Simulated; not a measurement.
# O3Sn2K2, r2SCAN: a self-consistent calculation at fixed positions

Program: an electronic-structure code (development build), plane waves with its own PAW datasets. The cell matches entry 1527186 of the Crystallography Open Database, at 1.038 times its volume per atom.

## Input

Lengths are in Å, energies in eV and positions fractional. Keys for the starting density, mixing and convergence are left out.

```yaml
crystal:
  lattice:
    - [3.038395, 1.754219, 4.835985]
    - [-3.038395, 1.754219, 4.835985]
    - [0.0, -3.508437, 4.835985]
  atoms:
    - { symbol: O, position: [0.0, 0.0, 0.5] }
    - { symbol: O, position: [0.5, 0.0, 0.0] }
    - { symbol: O, position: [0.0, 0.5, 0.0] }
    - { symbol: Sn, position: [0.24013, 0.24013, 0.24013] }
    - { symbol: Sn, position: [0.75987, 0.75987, 0.75987] }
    - { symbol: K, position: [0.0, 0.0, 0.0] }
    - { symbol: K, position: [0.5, 0.5, 0.5] }
kpoints:
  mp_grid: { grid: [4, 4, 4], shift: [0.5, 0.5, 0.5] }
magnetization:
  spin_polarized: false
scf:
  occupations: { method: fermi_dirac }
  lower_state_search: "off"
hamiltonian:
  pseudopotentials: { kind: paw }
  xc: r2scan
basis:
  ecutwfc: 500
```

## Result

- Free energy: -16871.2600 eV per cell, -2410.1800 eV per atom (its zero depends on the PAW datasets)
- Energy extrapolated to zero smearing: -16871.2600 eV per cell
- Valence electrons: 64
- k-points at the start of the run: 10
- Spin: not polarised

Electrons near each atom are the smooth valence density's integral over a sphere (radii in Å: O 0.95, Sn 1.40, K 1.40). The spheres may overlap, only waves up to 11 Å⁻¹ are summed, and the values aren't ionic charges.

| Atom | Electrons |
|---|---|
| O 1 | 5.71 |
| O 2 | 5.71 |
| O 3 | 5.71 |
| Sn 4 | 12.43 |
| Sn 5 | 12.43 |
| K 6 | 7.83 |
| K 7 | 7.83 |

Long-wave Fourier components of the smooth valence density, as its integral over the cell times exp(-iG·r), in electrons:

| h k l | d, Å | Re | Im |
|---|---|---|---|
| 1 0 0 | 4.947 | 6.86 | 0.00 |
| 0 0 1 | 4.947 | 6.86 | 0.00 |
| 0 1 0 | 4.947 | 6.86 | 0.00 |
| 1 1 1 | 4.836 | -20.4 | 0.00 |
| 1 0 1 | 4.260 | -12.8 | 0.00 |
| 0 1 1 | 4.260 | -12.8 | 0.00 |
| 1 1 0 | 4.260 | -12.8 | 0.00 |
| 1 0 -1 | 3.038 | 22.1 | 0.00 |
| 0 1 -1 | 3.038 | 22.1 | 0.00 |
| 1 -1 0 | 3.038 | 22.1 | 0.00 |
| 1 1 2 | 2.986 | 21.1 | 0.00 |
| 2 1 1 | 2.986 | 21.1 | 0.00 |
| 1 2 1 | 2.986 | 21.1 | 0.00 |
| 1 1 -1 | 2.589 | -11.5 | 0.00 |

This state isn't known to be the ground state.
